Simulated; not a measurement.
# Ge4Yb2Rh4, PBE: a self-consistent calculation at fixed positions

Program: an electronic-structure code (development build), plane waves with its own PAW datasets. The cell is strained, with displaced atoms. It was generated, and needn't be a real material.

## Input

Lengths are in Å, energies in eV and positions fractional. Keys for the starting density, mixing and convergence are left out.

```yaml
crystal:
  lattice:
    - [-2.083256, 2.083792, 5.163333]
    - [4.23605, 0.017855, 0.020858]
    - [0.03571, 8.133789, 0.095684]
  atoms:
    - { symbol: Ge, position: [0.789629, 0.438987, 0.296578] }
    - { symbol: Ge, position: [0.804119, 0.366173, 0.772238] }
    - { symbol: Ge, position: [0.233264, 0.627027, 0.195922] }
    - { symbol: Ge, position: [0.243828, 0.583717, 0.714578] }
    - { symbol: Yb, position: [0.013516, 0.996518, 0.022019] }
    - { symbol: Yb, position: [0.984166, 0.94377, 0.508131] }
    - { symbol: Rh, position: [0.557582, 0.263747, 0.593764] }
    - { symbol: Rh, position: [0.507347, 0.257374, 0.086957] }
    - { symbol: Rh, position: [0.515098, 0.73752, 0.872675] }
    - { symbol: Rh, position: [0.421629, 0.677103, 0.40618] }
kpoints:
  mp_grid: { grid: [4, 5, 3], shift: [0.0, 0.5, 0.5] }
magnetization:
  spin_polarized: false
scf:
  occupations: { method: fermi_dirac }
  lower_state_search: "off"
hamiltonian:
  pseudopotentials: { kind: paw }
  xc: pbe
basis:
  ecutwfc: 420
```

## Result

- Free energy: -70386.9137 eV per cell, -7038.6914 eV per atom (its zero depends on the PAW datasets)
- Energy extrapolated to zero smearing: -70386.7446 eV per cell
- Valence electrons: 172
- k-points at the start of the run: 31
- Spin: not polarised

Electrons near each atom are the smooth valence density's integral over a sphere (radii in Å: Ge 1.40, Yb 1.40, Rh 1.40). The spheres may overlap, only waves up to 11 Å⁻¹ are summed, and the values aren't ionic charges.

| Atom | Electrons |
|---|---|
| Ge 1 | 13.40 |
| Ge 2 | 13.47 |
| Ge 3 | 13.50 |
| Ge 4 | 13.49 |
| Yb 5 | 22.03 |
| Yb 6 | 22.05 |
| Rh 7 | 16.46 |
| Rh 8 | 16.33 |
| Rh 9 | 16.44 |
| Rh 10 | 16.38 |

Long-wave Fourier components of the smooth valence density, as its integral over the cell times exp(-iG·r), in electrons:

| h k l | d, Å | Re | Im |
|---|---|---|---|
| 0 0 1 | 7.504 | -2.44 | 2.00 |
| 1 0 1 | 5.307 | -7.99 | -8.67 |
| 1 0 0 | 5.149 | -5.18 | -0.37 |
| 0 1 0 | 3.931 | -6.92 | 6.71 |
| 1 -1 0 | 3.904 | 3.76 | -3.40 |
| 1 0 2 | 3.812 | 3.53 | -6.59 |
| 0 0 2 | 3.752 | 13.5 | -8.02 |
| 0 1 1 | 3.721 | 10.3 | -4.63 |
| 1 -1 1 | 3.685 | -4.68 | -0.80 |
| 1 0 -1 | 3.640 | 5.62 | 0.39 |
| 0 1 -1 | 3.284 | 2.90 | -5.92 |
| 1 -1 -1 | 3.277 | 11.7 | 5.18 |
| 0 1 2 | 2.946 | 27.3 | -8.27 |
| 1 -1 2 | 2.921 | 26.2 | -13.2 |

This state isn't known to be the ground state.
